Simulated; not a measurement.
# La3N3TiGaCo2, r2SCAN: a self-consistent calculation at fixed positions

Program: an electronic-structure code (development build), plane waves with its own PAW datasets. The cell is a stack of two films. It was generated, and needn't be a real material.

## Input

Lengths are in Å, energies in eV and positions fractional. Keys for the starting density, mixing and convergence are left out.

```yaml
crystal:
  lattice:
    - [3.93167, -0.030381, -0.061872]
    - [1.992145, -3.497857, 0.003708]
    - [-0.204509, -0.132224, 13.231967]
  atoms:
    - { symbol: La, position: [0.598322, 0.278752, 0.161274] }
    - { symbol: La, position: [0.907255, 0.662483, 0.364492] }
    - { symbol: La, position: [0.265102, 0.020514, 0.595625] }
    - { symbol: "N", position: [0.937488, 0.662533, 0.049924] }
    - { symbol: "N", position: [0.286564, 0.958, 0.277693] }
    - { symbol: "N", position: [0.598359, 0.277002, 0.476987] }
    - { symbol: Ti, position: [0.639012, 0.768864, 0.794327] }
    - { symbol: Ga, position: [0.32888, 0.422617, 0.91929] }
    - { symbol: Co, position: [0.385615, 0.397739, 0.739179] }
    - { symbol: Co, position: [0.018132, 0.03541, 0.850654] }
kpoints:
  mp_grid: { grid: [5, 5, 2], shift: [0.5, 0.5, 0.0] }
magnetization:
  spin_polarized: false
scf:
  occupations: { method: fermi_dirac, width: 0.085 }
  lower_state_search: "off"
hamiltonian:
  pseudopotentials: { kind: paw }
  xc: r2scan
basis:
  ecutwfc: 500
```

## Result

- Free energy: -36509.8074 eV per cell, -3650.9807 eV per atom (its zero depends on the PAW datasets)
- Energy extrapolated to zero smearing: -36509.7415 eV per cell
- Valence electrons: 107
- k-points at the start of the run: 26
- Spin: not polarised

Electrons near each atom are the smooth valence density's integral over a sphere (radii in Å: La 1.40, N 1.02, Ti 1.40, Ga 1.40, Co 1.39). The spheres may overlap, only waves up to 11 Å⁻¹ are summed, and the values aren't ionic charges.

| Atom | Electrons |
|---|---|
| La 1 | 8.15 |
| La 2 | 8.26 |
| La 3 | 8.32 |
| N 4 | 4.54 |
| N 5 | 4.78 |
| N 6 | 4.65 |
| Ti 7 | 11.39 |
| Ga 8 | 12.23 |
| Co 9 | 17.09 |
| Co 10 | 17.02 |

Long-wave Fourier components of the smooth valence density, as its integral over the cell times exp(-iG·r), in electrons:

| h k l | d, Å | Re | Im |
|---|---|---|---|
| 0 0 1 | 13.225 | 12.1 | 29.7 |
| 0 0 2 | 6.612 | -21.2 | 21.7 |
| 0 0 3 | 4.408 | -15.9 | -4.83 |
| 0 1 0 | 3.482 | -2.62 | -8.46 |
| 1 1 0 | 3.446 | 6.73 | 15.8 |
| 1 0 0 | 3.400 | -7.46 | -12.3 |
| 0 1 1 | 3.384 | 2.59 | -1.96 |
| 0 1 -1 | 3.350 | -9.22 | 0.24 |
| 1 1 -1 | 3.349 | 11.1 | 1.12 |
| 1 0 -1 | 3.322 | -6.82 | 3.58 |
| 1 1 1 | 3.320 | -0.47 | 14.8 |
| 0 0 4 | 3.306 | -2.41 | -7.23 |
| 1 0 1 | 3.264 | 17.5 | -8.72 |
| 0 1 2 | 3.107 | -5.96 | 2.78 |

This state isn't known to be the ground state.
